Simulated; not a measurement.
# GaV4Se8, r2SCAN: a self-consistent calculation at fixed positions

Program: an electronic-structure code (development build), plane waves with its own PAW datasets. The cell is strained, with displaced atoms. It was generated, and needn't be a real material.

## Input

Lengths are in Å, energies in eV and positions fractional. Keys for the starting density, mixing and convergence are left out.

```yaml
crystal:
  lattice:
    - [-0.028305, 5.114009, 5.118082]
    - [5.100975, -0.006703, 5.096479]
    - [5.103105, 5.094536, -0.008833]
  atoms:
    - { symbol: Ga, position: [0.986217, 0.98426, 0.027932] }
    - { symbol: V, position: [0.60616, 0.612905, 0.584274] }
    - { symbol: V, position: [0.164641, 0.594248, 0.629042] }
    - { symbol: V, position: [0.61241, 0.633688, 0.155203] }
    - { symbol: V, position: [0.583699, 0.225943, 0.615525] }
    - { symbol: Se, position: [0.373903, 0.368963, 0.350565] }
    - { symbol: Se, position: [0.939458, 0.337765, 0.360964] }
    - { symbol: Se, position: [0.373851, 0.363153, 0.87018] }
    - { symbol: Se, position: [0.36527, 0.920002, 0.33378] }
    - { symbol: Se, position: [0.839513, 0.872749, 0.867616] }
    - { symbol: Se, position: [0.400781, 0.87894, 0.874472] }
    - { symbol: Se, position: [0.877153, 0.849139, 0.39475] }
    - { symbol: Se, position: [0.853703, 0.42833, 0.855708] }
kpoints:
  mp_grid: { grid: [3, 3, 3], shift: [0.5, 0.0, 0.0] }
magnetization:
  spin_polarized: false
scf:
  occupations: { method: fermi_dirac, width: 0.1484 }
  lower_state_search: "off"
hamiltonian:
  pseudopotentials: { kind: paw }
  xc: r2scan
basis:
  ecutwfc: 500
```

## Result

- Free energy: -59291.4609 eV per cell, -4560.8816 eV per atom (its zero depends on the PAW datasets)
- Energy extrapolated to zero smearing: -59291.1321 eV per cell
- Valence electrons: 193
- k-points at the start of the run: 14
- Spin: not polarised

Electrons near each atom are the smooth valence density's integral over a sphere (radii in Å: Ga 1.40, V 1.40, Se 1.40). The spheres may overlap, only waves up to 11 Å⁻¹ are summed, and the values aren't ionic charges.

| Atom | Electrons |
|---|---|
| Ga 1 | 12.23 |
| V 2 | 12.04 |
| V 3 | 12.18 |
| V 4 | 12.20 |
| V 5 | 12.53 |
| Se 6 | 15.01 |
| Se 7 | 14.98 |
| Se 8 | 15.56 |
| Se 9 | 15.05 |
| Se 10 | 15.18 |
| Se 11 | 15.10 |
| Se 12 | 15.24 |
| Se 13 | 15.14 |

Long-wave Fourier components of the smooth valence density, as its integral over the cell times exp(-iG·r), in electrons:

| h k l | d, Å | Re | Im |
|---|---|---|---|
| 1 0 0 | 5.929 | -11.4 | 10.6 |
| 0 0 1 | 5.899 | -6.22 | 8.71 |
| 0 1 0 | 5.896 | -10.6 | 10.9 |
| 1 1 1 | 5.886 | -16.5 | -12.2 |
| 0 1 1 | 5.116 | 16.3 | -2.72 |
| 1 1 0 | 5.112 | 0.22 | 1.93 |
| 1 0 1 | 5.108 | 1.16 | -1.07 |
| 1 0 -1 | 3.627 | 10.8 | 7.57 |
| 1 -1 0 | 3.624 | 18.1 | -3.25 |
| 2 1 1 | 3.618 | 15.4 | 2.45 |
| 0 1 -1 | 3.609 | 14.5 | 15.1 |
| 1 1 2 | 3.605 | 12.9 | -14.6 |
| 1 2 1 | 3.605 | 16.1 | 8.25 |
| 1 -1 -1 | 3.094 | 7.84 | 13.7 |

This state isn't known to be the ground state.
